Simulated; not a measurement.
# Ho2In2, PBE: a self-consistent calculation at fixed positions

Program: an electronic-structure code (development build), plane waves with its own PAW datasets. The cell matches entry 2310227 of the Crystallography Open Database, at 1.026 times its volume per atom.

## Input

Lengths are in Å, energies in eV and positions fractional. Keys for the starting density, mixing and convergence are left out.

```yaml
crystal:
  lattice:
    - [3.80629279, 0.0, 0.0]
    - [0.0, 7.61258557, 0.0]
    - [0.0, 0.0, 3.80629279]
  atoms:
    - { symbol: Ho, position: [0.0, 0.0, 0.0], spin: 4.0 }
    - { symbol: Ho, position: [0.0, 0.5, 0.0], spin: -4.0 }
    - { symbol: In, position: [0.5, 0.25, 0.5] }
    - { symbol: In, position: [0.5, 0.75, 0.5] }
kpoints:
  mp_grid: { grid: [5, 3, 5], shift: [0.5, 0.5, 0.5] }
magnetization:
  spin_polarized: true
scf:
  occupations: { method: fermi_dirac, width: 0.0763 }
hamiltonian:
  pseudopotentials: { kind: paw }
  xc: pbe
basis:
  ecutwfc: 420
```

## Result

- Free energy: -33836.5120 eV per cell, -8459.1280 eV per atom (its zero depends on the PAW datasets)
- Energy extrapolated to zero smearing: -33836.4396 eV per cell
- Valence electrons: 68
- k-points at the start of the run: 38 (the crystal's symmetry wasn't imposed)
- Spin: collinear
- Total spin moment of the cell: about 0.0 μB

Electrons near each atom are the smooth valence density's integral over a sphere (radii in Å: Ho 1.40, In 1.40). The spheres may overlap, only waves up to 11 Å⁻¹ are summed, and the values aren't ionic charges. The spin moments are the program's own, from other spheres that don't overlap.

| Atom | Electrons | Spin moment, μB |
|---|---|---|
| Ho 1 | 18.85 | 3.46 |
| Ho 2 | 18.85 | -3.46 |
| In 3 | 11.52 | 0.00 |
| In 4 | 11.52 | 0.00 |

Long-wave Fourier components of the smooth valence density, as its integral over the cell times exp(-iG·r), in electrons:

| h k l | d, Å | Re | Im |
|---|---|---|---|
| 0 0 1 | 3.806 | 12.9 | 0.00 |
| 1 0 0 | 3.806 | 12.9 | 0.00 |
| 0 2 0 | 3.806 | 12.9 | 0.00 |
| 1 0 1 | 2.692 | 38.6 | 0.00 |
| 1 0 -1 | 2.692 | 38.6 | 0.00 |
| 0 2 1 | 2.692 | 38.6 | 0.00 |
| 0 2 -1 | 2.692 | 38.6 | 0.00 |
| 1 2 0 | 2.692 | 38.6 | 0.00 |
| 1 -2 0 | 2.692 | 38.6 | 0.00 |
| 1 2 1 | 2.198 | 10.4 | 0.00 |
| 1 2 -1 | 2.198 | 10.4 | 0.00 |
| 1 -2 1 | 2.198 | 10.4 | 0.00 |
| 1 -2 -1 | 2.198 | 10.4 | 0.00 |
| 0 0 2 | 1.903 | 26.5 | 0.00 |

This state isn't known to be the ground state. An open f shell has many self-consistent states, and a run often ends in a higher one.
